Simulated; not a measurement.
# F, PBE: a self-consistent calculation at fixed positions

Program: an electronic-structure code (development build), plane waves with its own PAW datasets. The system is an isolated atom, molecule or cluster in a periodic box.

## Input

Lengths are in Å, energies in eV and positions fractional. Keys for the starting density, mixing and convergence are left out.

```yaml
crystal:
  lattice:
    - [7.024337, 0.0, 0.0]
    - [0.0, 9.601949, 0.0]
    - [0.0, 0.0, 9.674539]
  atoms:
    - { symbol: F, position: [0.105225, 0.487412, 0.328206] }
kpoints:
  mp_grid: { grid: [1, 1, 1], shift: [0.0, 0.0, 0.0] }
magnetization:
  spin_polarized: false
scf:
  occupations: { method: fermi_dirac }
  lower_state_search: "off"
hamiltonian:
  pseudopotentials: { kind: paw }
  xc: pbe
basis:
  ecutwfc: 420
```

## Result

- Free energy: -804.0295 eV per cell, -804.0295 eV per atom (its zero depends on the PAW datasets)
- Energy extrapolated to zero smearing: -803.8943 eV per cell
- Valence electrons: 7
- k-points at the start of the run: 1
- Spin: not polarised

Electrons near each atom are the smooth valence density's integral over a sphere (radii in Å: F 0.96). The spheres may overlap, only waves up to 11 Å⁻¹ are summed, and the values aren't ionic charges.

| Atom | Electrons |
|---|---|
| F 1 | 6.24 |

Long-wave Fourier components of the smooth valence density, as its integral over the cell times exp(-iG·r), in electrons:

| h k l | d, Å | Re | Im |
|---|---|---|---|
| 0 0 1 | 9.675 | -3.21 | -5.99 |
| 0 1 0 | 9.602 | -6.77 | -0.54 |
| 1 0 0 | 7.024 | 5.23 | -4.06 |
| 0 1 1 | 6.815 | 2.64 | 6.04 |
| 0 1 -1 | 6.815 | 3.56 | -5.55 |
| 1 0 1 | 5.684 | -5.88 | -2.61 |
| 1 0 -1 | 5.684 | 1.09 | 6.34 |
| 1 1 0 | 5.669 | -5.37 | 3.53 |
| 1 -1 0 | 5.669 | -4.74 | 4.34 |
| 1 1 1 | 4.891 | 5.49 | 2.98 |
| 1 1 -1 | 4.891 | -0.57 | -6.22 |
| 1 -1 1 | 4.891 | 5.89 | 2.08 |
| 1 -1 -1 | 4.891 | -1.54 | -6.05 |
| 0 0 2 | 4.837 | -3.46 | 5.18 |

This state isn't known to be the ground state.
